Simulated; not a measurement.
# Sn2LaNi2, HSE06: a self-consistent calculation at fixed positions

Program: an electronic-structure code (development build), plane waves with its own PAW datasets. The cell is strained, with displaced atoms. It was generated, and needn't be a real material.

## Input

Lengths are in Å, energies in eV and positions fractional. Keys for the starting density, mixing and convergence are left out.

```yaml
crystal:
  lattice:
    - [-0.00326, 4.382855, -0.027555]
    - [4.310698, -0.00326, 0.001634]
    - [2.151852, 2.221268, -4.978931]
  atoms:
    - { symbol: Sn, position: [0.375956, 0.382899, 0.25622] }
    - { symbol: Sn, position: [0.592898, 0.616199, 0.771948] }
    - { symbol: La, position: [0.958521, 0.038725, 0.053022] }
    - { symbol: Ni, position: [0.730556, 0.323031, 0.499375], spin: 2.0 }
    - { symbol: Ni, position: [0.261103, 0.710101, 0.490811], spin: 2.0 }
kpoints:
  mp_grid: { grid: [5, 5, 4], shift: [0, 0, 0] }
magnetization:
  spin_polarized: true
scf:
  occupations: { method: fermi_dirac, width: 0.0169 }
hamiltonian:
  pseudopotentials: { kind: paw }
  xc: hse06
basis:
  ecutwfc: 420
```

## Result

- Free energy: -29987.3941 eV per cell, -5997.4788 eV per atom (its zero depends on the PAW datasets)
- Energy extrapolated to zero smearing: -29987.3938 eV per cell
- Valence electrons: 75
- k-points at the start of the run: 51
- Spin: collinear
- Total spin moment of the cell: about 1.6 μB

Electrons near each atom are the smooth valence density's integral over a sphere (radii in Å: Sn 1.40, La 1.40, Ni 1.38). The spheres may overlap, only waves up to 11 Å⁻¹ are summed, and the values aren't ionic charges. The spin moments are the program's own, from other spheres that don't overlap.

| Atom | Electrons | Spin moment, μB |
|---|---|---|
| Sn 1 | 12.90 | 0.01 |
| Sn 2 | 12.75 | 0.01 |
| La 3 | 8.27 | 0.03 |
| Ni 4 | 17.87 | 0.81 |
| Ni 5 | 17.90 | 0.73 |

Long-wave Fourier components of the smooth valence density, as its integral over the cell times exp(-iG·r), in electrons:

| h k l | d, Å | Re | Im |
|---|---|---|---|
| 0 0 1 | 4.966 | -24.2 | -3.50 |
| 1 0 1 | 4.028 | -5.40 | -0.43 |
| 1 0 0 | 3.991 | -12.8 | -0.07 |
| 0 1 0 | 3.955 | -19.7 | -0.35 |
| 0 1 1 | 3.953 | 2.20 | -2.88 |
| 1 -1 0 | 3.075 | -4.51 | 0.32 |
| 1 1 1 | 3.071 | -6.05 | 0.19 |
| 1 0 2 | 2.658 | 12.1 | -2.17 |
| 0 1 -1 | 2.627 | 20.2 | -0.01 |
| 1 -1 1 | 2.626 | 25.8 | 4.22 |
| 1 0 -1 | 2.626 | 14.0 | 3.26 |
| 0 1 2 | 2.625 | 1.28 | -3.63 |
| 1 1 2 | 2.622 | 25.7 | -2.14 |
| 1 -1 -1 | 2.604 | 25.7 | 4.65 |

This state isn't known to be the ground state.
